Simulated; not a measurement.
# Ga8S4, a composed functional: a self-consistent calculation at fixed positions

Program: an electronic-structure code (development build), plane waves with its own PAW datasets. The cell is a known structure type with other elements put in, then strained and with its atoms displaced. It was generated, and needn't be a real material.

## Input

Lengths are in Å, energies in eV and positions fractional. Keys for the starting density, mixing and convergence are left out.

```yaml
crystal:
  lattice:
    - [5.554982, -0.007262, 0.044957]
    - [-0.0064, 4.930781, 0.011027]
    - [0.06675, 0.018577, 8.37718]
  atoms:
    - { symbol: Ga, position: [0.247525, 0.155444, 0.840931] }
    - { symbol: Ga, position: [0.751937, 0.855363, 0.340583] }
    - { symbol: Ga, position: [0.753362, 0.147094, 0.84014] }
    - { symbol: Ga, position: [0.245652, 0.847806, 0.343458] }
    - { symbol: Ga, position: [0.500382, 0.625215, 0.956992] }
    - { symbol: Ga, position: [0.502403, 0.370417, 0.458936] }
    - { symbol: Ga, position: [0.001236, 0.74653, 0.673517] }
    - { symbol: Ga, position: [0.001411, 0.25549, 0.174127] }
    - { symbol: S, position: [0.504216, 0.247665, 0.999843] }
    - { symbol: S, position: [0.495893, 0.745467, 0.496208] }
    - { symbol: S, position: [0.001206, 0.121755, 0.37085] }
    - { symbol: S, position: [0.008251, 0.883761, 0.873572] }
kpoints:
  mp_grid: { grid: [3, 4, 2], shift: [0.0, 0.5, 0.5] }
magnetization:
  spin_polarized: false
scf:
  occupations: { method: fermi_dirac }
  lower_state_search: "off"
hamiltonian:
  pseudopotentials: { kind: paw }
  xc: { exchange: r2scan, correlation: pbesol }
basis:
  ecutwfc: 500
```

## Result

- Free energy: -33975.8645 eV per cell, -2831.3220 eV per atom (its zero depends on the PAW datasets)
- Energy extrapolated to zero smearing: -33975.8321 eV per cell
- Valence electrons: 128
- k-points at the start of the run: 12
- Spin: not polarised

Electrons near each atom are the smooth valence density's integral over a sphere (radii in Å: Ga 1.40, S 1.32). The spheres may overlap, only waves up to 11 Å⁻¹ are summed, and the values aren't ionic charges.

| Atom | Electrons |
|---|---|
| Ga 1 | 12.98 |
| Ga 2 | 12.99 |
| Ga 3 | 12.98 |
| Ga 4 | 13.01 |
| Ga 5 | 12.45 |
| Ga 6 | 12.48 |
| Ga 7 | 12.64 |
| Ga 8 | 12.73 |
| S 9 | 6.32 |
| S 10 | 6.39 |
| S 11 | 6.71 |
| S 12 | 6.63 |

Long-wave Fourier components of the smooth valence density, as its integral over the cell times exp(-iG·r), in electrons:

| h k l | d, Å | Re | Im |
|---|---|---|---|
| 0 0 1 | 8.376 | -0.20 | 0.06 |
| 1 0 0 | 5.554 | 0.85 | -0.25 |
| 0 1 0 | 4.931 | 16.3 | -0.55 |
| 1 0 1 | 4.664 | 0.26 | -0.08 |
| 1 0 -1 | 4.595 | -0.21 | 0.20 |
| 0 1 1 | 4.258 | 2.20 | -17.9 |
| 0 1 -1 | 4.241 | -2.68 | -17.5 |
| 0 0 2 | 4.188 | -3.82 | 39.5 |
| 1 -1 0 | 3.692 | 18.4 | 0.44 |
| 1 1 0 | 3.683 | 19.1 | 0.70 |
| 1 1 1 | 3.389 | -16.5 | -13.2 |
| 1 -1 1 | 3.388 | 16.7 | 13.9 |
| 1 0 2 | 3.370 | -34.1 | -18.9 |
| 1 -1 -1 | 3.369 | -15.5 | 13.0 |

This state isn't known to be the ground state.
